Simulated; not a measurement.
# LuMn6Ge6, r2SCAN: a self-consistent calculation at fixed positions

Program: an electronic-structure code (development build), plane waves with its own PAW datasets. The cell matches entry 1006096 of the Crystallography Open Database, at 1.007 times its volume per atom.

## Input

Lengths are in Å, energies in eV and positions fractional. Keys for the starting density, mixing and convergence are left out.

```yaml
crystal:
  lattice:
    - [2.610001, 4.520651, 0.0]
    - [-2.610001, 4.520651, 0.0]
    - [0.0, 0.0, 8.147859]
  atoms:
    - { symbol: Lu, position: [0.0, 0.0, 0.0] }
    - { symbol: Mn, position: [0.5, 0.5, 0.248] }
    - { symbol: Mn, position: [0.5, 0.0, 0.248] }
    - { symbol: Mn, position: [0.0, 0.5, 0.248] }
    - { symbol: Mn, position: [0.0, 0.5, 0.752] }
    - { symbol: Mn, position: [0.5, 0.0, 0.752] }
    - { symbol: Mn, position: [0.5, 0.5, 0.752] }
    - { symbol: Ge, position: [0.3333, 0.3334, 0.5] }
    - { symbol: Ge, position: [0.6666, 0.6667, 0.5] }
    - { symbol: Ge, position: [0.3333, 0.3334, 0.0] }
    - { symbol: Ge, position: [0.6666, 0.6667, 0.0] }
    - { symbol: Ge, position: [0.0, 0.0, 0.344] }
    - { symbol: Ge, position: [0.0, 0.0, 0.656] }
kpoints:
  mp_grid: { grid: [4, 4, 3], shift: [0.0, 0.0, 0.5] }
magnetization:
  spin_polarized: false
scf:
  occupations: { method: fermi_dirac }
  lower_state_search: "off"
hamiltonian:
  pseudopotentials: { kind: paw }
  xc: r2scan
basis:
  ecutwfc: 500
```

## Result

- Free energy: -63983.8853 eV per cell, -4921.8373 eV per atom (its zero depends on the PAW datasets)
- Energy extrapolated to zero smearing: -63983.5411 eV per cell
- Valence electrons: 199
- k-points at the start of the run: 14
- Spin: not polarised

Electrons near each atom are the smooth valence density's integral over a sphere (radii in Å: Lu 1.40, Mn 1.40, Ge 1.40). The spheres may overlap, only waves up to 11 Å⁻¹ are summed, and the values aren't ionic charges.

| Atom | Electrons |
|---|---|
| Lu 1 | 22.89 |
| Mn 2 | 14.76 |
| Mn 3 | 14.76 |
| Mn 4 | 14.76 |
| Mn 5 | 14.76 |
| Mn 6 | 14.76 |
| Mn 7 | 14.76 |
| Ge 8 | 13.09 |
| Ge 9 | 13.09 |
| Ge 10 | 13.28 |
| Ge 11 | 13.28 |
| Ge 12 | 13.02 |
| Ge 13 | 13.02 |

Long-wave Fourier components of the smooth valence density, as its integral over the cell times exp(-iG·r), in electrons:

| h k l | d, Å | Re | Im |
|---|---|---|---|
| 0 0 1 | 8.148 | 9.88 | 0.00 |
| 0 1 0 | 4.521 | -4.55 | 0.01 |
| 1 0 0 | 4.521 | -4.55 | -0.01 |
| 1 1 0 | 4.521 | -4.54 | 0.00 |
| 0 0 2 | 4.074 | -16.8 | 0.00 |
| 0 1 1 | 3.953 | 7.01 | 0.00 |
| 0 1 -1 | 3.953 | 7.01 | 0.00 |
| 1 0 1 | 3.953 | 7.01 | 0.00 |
| 1 0 -1 | 3.953 | 7.01 | 0.00 |
| 1 1 1 | 3.953 | 7.02 | 0.00 |
| 1 1 -1 | 3.953 | 7.02 | 0.00 |
| 0 1 2 | 3.026 | 11.4 | 0.01 |
| 0 1 -2 | 3.026 | 11.4 | 0.01 |
| 1 0 2 | 3.026 | 11.4 | -0.01 |

This state isn't known to be the ground state.
